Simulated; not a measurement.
# CaPb3, a composed functional: a self-consistent calculation at fixed positions

Program: an electronic-structure code (development build), plane waves with its own PAW datasets. The cell is strained, with displaced atoms. It was generated, and needn't be a real material.

## Input

Lengths are in Å, energies in eV and positions fractional. Keys for the starting density, mixing and convergence are left out.

```yaml
crystal:
  lattice:
    - [4.778853, 0.0627, -0.043348]
    - [0.0627, 4.882126, 0.038914]
    - [-0.043348, 0.038914, 4.609149]
  atoms:
    - { symbol: Ca, position: [0.977157, 0.024453, 0.999226] }
    - { symbol: Pb, position: [0.037287, 0.529978, 0.503631] }
    - { symbol: Pb, position: [0.517485, 0.995365, 0.520991] }
    - { symbol: Pb, position: [0.522182, 0.515561, 0.990206] }
kpoints:
  mp_grid: { grid: [4, 4, 4], shift: [0.0, 0.5, 0.5] }
magnetization:
  spin_polarized: false
scf:
  occupations: { method: fermi_dirac, width: 0.1227 }
  lower_state_search: "off"
hamiltonian:
  pseudopotentials: { kind: paw }
  xc: { exchange: { slater: 0.81, b88: 0.19 }, correlation: lda }
basis:
  ecutwfc: 420
```

## Result

- Free energy: -36847.8071 eV per cell, -9211.9518 eV per atom (its zero depends on the PAW datasets)
- Energy extrapolated to zero smearing: -36847.7685 eV per cell
- Valence electrons: 52
- k-points at the start of the run: 32
- Spin: not polarised

Electrons near each atom are the smooth valence density's integral over a sphere (radii in Å: Ca 1.40, Pb 1.40). The spheres may overlap, only waves up to 11 Å⁻¹ are summed, and the values aren't ionic charges.

| Atom | Electrons |
|---|---|
| Ca 1 | 8.52 |
| Pb 2 | 12.11 |
| Pb 3 | 12.12 |
| Pb 4 | 12.11 |

Long-wave Fourier components of the smooth valence density, as its integral over the cell times exp(-iG·r), in electrons:

| h k l | d, Å | Re | Im |
|---|---|---|---|
| 0 1 0 | 4.880 | -2.96 | 2.20 |
| 1 0 0 | 4.777 | -3.27 | 1.27 |
| 0 0 1 | 4.608 | -2.94 | 2.29 |
| 1 1 0 | 3.459 | -1.83 | 2.16 |
| 0 1 1 | 3.379 | -2.50 | -1.49 |
| 1 -1 0 | 3.370 | -2.50 | 3.00 |
| 1 0 -1 | 3.348 | -1.99 | 4.45 |
| 0 1 -1 | 3.323 | -2.25 | -2.33 |
| 1 0 1 | 3.286 | -2.26 | 1.67 |
| 1 1 -1 | 2.769 | 24.9 | -4.39 |
| 1 1 1 | 2.764 | 24.7 | -5.59 |
| 1 -1 -1 | 2.753 | 25.3 | 0.60 |
| 1 -1 1 | 2.688 | 24.3 | -0.57 |
| 0 2 0 | 2.440 | 21.3 | -4.29 |

This state isn't known to be the ground state.
